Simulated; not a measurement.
# Na4O8Cr2, r2SCAN: a self-consistent calculation at fixed positions

Program: an electronic-structure code (development build), plane waves with its own PAW datasets. The cell matches entry 2107101 of the Crystallography Open Database, at 1.037 times its volume per atom.

## Input

Lengths are in Å, energies in eV and positions fractional. Keys for the starting density, mixing and convergence are left out.

```yaml
crystal:
  lattice:
    - [2.966825, 4.682036, 0.0]
    - [2.966825, -4.682036, 0.0]
    - [0.0, 0.0, -7.232331]
  atoms:
    - { symbol: Na, position: [0.1882, 0.8118, 0.75] }
    - { symbol: Na, position: [0.8118, 0.1882, 0.25] }
    - { symbol: O, position: [0.72758, 0.81244, 0.75] }
    - { symbol: O, position: [0.27242, 0.18756, 0.25] }
    - { symbol: O, position: [0.81244, 0.72758, 0.25] }
    - { symbol: O, position: [0.18756, 0.27242, 0.75] }
    - { symbol: O, position: [0.24929, 0.75071, 0.43598] }
    - { symbol: O, position: [0.75071, 0.24929, 0.93598] }
    - { symbol: O, position: [0.75071, 0.24929, 0.56402] }
    - { symbol: O, position: [0.24929, 0.75071, 0.06402] }
    - { symbol: Na, position: [0.5, 0.5, 0.0] }
    - { symbol: Na, position: [0.5, 0.5, 0.5] }
    - { symbol: Cr, position: [0.85361, 0.14639, 0.75] }
    - { symbol: Cr, position: [0.14639, 0.85361, 0.25] }
kpoints:
  mp_grid: { grid: [4, 4, 3], shift: [0.0, 0.0, 0.0] }
magnetization:
  spin_polarized: false
scf:
  occupations: { method: tetrahedron }
  lower_state_search: "off"
hamiltonian:
  pseudopotentials: { kind: paw }
  xc: r2scan
basis:
  ecutwfc: 500
```

## Result

- Free energy: -17276.4618 eV per cell, -1234.0330 eV per atom (its zero depends on the PAW datasets)
- Valence electrons: 112
- k-points at the start of the run: 14
- Spin: not polarised

Electrons near each atom are the smooth valence density's integral over a sphere (radii in Å: Na 1.40, O 0.95, Cr 1.40). The spheres may overlap, only waves up to 11 Å⁻¹ are summed, and the values aren't ionic charges.

| Atom | Electrons |
|---|---|
| Na 1 | 8.25 |
| Na 2 | 8.25 |
| O 3 | 5.69 |
| O 4 | 5.69 |
| O 5 | 5.69 |
| O 6 | 5.69 |
| O 7 | 5.70 |
| O 8 | 5.70 |
| O 9 | 5.70 |
| O 10 | 5.70 |
| Na 11 | 8.31 |
| Na 12 | 8.31 |
| Cr 13 | 16.55 |
| Cr 14 | 16.55 |

Long-wave Fourier components of the smooth valence density, as its integral over the cell times exp(-iG·r), in electrons:

| h k l | d, Å | Re | Im |
|---|---|---|---|
| 0 1 0 | 5.012 | 7.07 | 0.00 |
| 1 0 0 | 5.012 | 7.07 | 0.00 |
| 1 -1 0 | 4.682 | -4.54 | 0.00 |
| 0 1 1 | 4.120 | 12.3 | 0.00 |
| 0 1 -1 | 4.120 | -12.3 | 0.00 |
| 1 0 1 | 4.120 | -12.3 | 0.00 |
| 1 0 -1 | 4.120 | 12.3 | 0.00 |
| 1 -1 1 | 3.930 | -20.6 | 0.00 |
| 1 -1 -1 | 3.930 | 20.6 | 0.00 |
| 0 0 2 | 3.616 | -26.2 | 0.00 |
| 1 1 0 | 2.967 | 45.1 | 0.00 |
| 0 1 2 | 2.933 | -31.2 | 0.00 |
| 0 1 -2 | 2.933 | -31.2 | 0.00 |
| 1 0 2 | 2.933 | -31.2 | 0.00 |

This state isn't known to be the ground state.
